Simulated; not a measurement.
# Te4Th4O4, r2SCAN: a self-consistent calculation at fixed positions

Program: an electronic-structure code (development build), plane waves with its own PAW datasets. The cell is a crystal's, with a point defect. It was generated, and needn't be a real material.

## Input

Lengths are in Å, energies in eV and positions fractional. Keys for the starting density, mixing and convergence are left out.

```yaml
crystal:
  lattice:
    - [8.274301, -0.19651, 0.169977]
    - [-0.098255, 4.095402, 0.052535]
    - [0.15541, 0.096065, 7.640386]
  atoms:
    - { symbol: Te, position: [0.110218, 0.243389, 0.200956] }
    - { symbol: Th, position: [0.62244, 0.221223, 0.162737] }
    - { symbol: Th, position: [0.38601, 0.720111, 0.845861] }
    - { symbol: Th, position: [0.887146, 0.714826, 0.850123] }
    - { symbol: Te, position: [0.161472, 0.286231, 0.628533] }
    - { symbol: Th, position: [0.639127, 0.26142, 0.655754] }
    - { symbol: Te, position: [0.367519, 0.778892, 0.380989] }
    - { symbol: Te, position: [0.854338, 0.704003, 0.360979] }
    - { symbol: O, position: [0.389303, 0.226907, 0.983137] }
    - { symbol: O, position: [0.87295, 0.241127, 0.998216] }
    - { symbol: O, position: [0.126219, 0.767313, 0.003276] }
    - { symbol: O, position: [0.624018, 0.790138, 0.005478] }
kpoints:
  mp_grid: { grid: [2, 5, 3], shift: [0.5, 0.0, 0.5] }
magnetization:
  spin_polarized: false
scf:
  occupations: { method: fermi_dirac }
  lower_state_search: "off"
hamiltonian:
  pseudopotentials: { kind: paw }
  xc: r2scan
basis:
  ecutwfc: 500
```

## Result

- Free energy: -83241.4534 eV per cell, -6936.7878 eV per atom (its zero depends on the PAW datasets)
- Energy extrapolated to zero smearing: -83241.3237 eV per cell
- Valence electrons: 136
- k-points at the start of the run: 15
- Spin: not polarised

Electrons near each atom are the smooth valence density's integral over a sphere (radii in Å: Te 1.40, Th 1.40, O 0.95). The spheres may overlap, only waves up to 11 Å⁻¹ are summed, and the values aren't ionic charges.

| Atom | Electrons |
|---|---|
| Te 1 | 13.85 |
| Th 2 | 8.67 |
| Th 3 | 8.72 |
| Th 4 | 8.68 |
| Te 5 | 14.21 |
| Th 6 | 8.67 |
| Te 7 | 14.15 |
| Te 8 | 14.19 |
| O 9 | 5.75 |
| O 10 | 5.75 |
| O 11 | 5.62 |
| O 12 | 5.82 |

Long-wave Fourier components of the smooth valence density, as the integral over the cell of the density times exp(-iG·r), in electrons:

| h k l | d, Å | Re | Im |
|---|---|---|---|
| 1 0 0 | 8.262 | 4.03 | -6.07 |
| 0 0 1 | 7.633 | 8.22 | -8.09 |
| 1 0 1 | 5.727 | 0.90 | 1.14 |
| 1 0 -1 | 5.493 | -2.48 | 10.1 |
| 2 0 0 | 4.131 | -5.54 | 0.91 |
| 0 1 0 | 4.091 | -2.42 | -0.52 |
| 0 0 2 | 3.817 | 0.61 | 5.75 |
| 1 -1 0 | 3.739 | 2.31 | 5.66 |
| 2 0 1 | 3.698 | 11.5 | -7.20 |
| 0 1 1 | 3.647 | 9.51 | -8.58 |
| 1 1 0 | 3.597 | -13.7 | -9.07 |
| 2 0 -1 | 3.571 | 5.67 | -2.97 |
| 0 1 -1 | 3.566 | -0.39 | -0.39 |
| 1 0 2 | 3.521 | -11.8 | -4.06 |

This state isn't known to be the ground state.
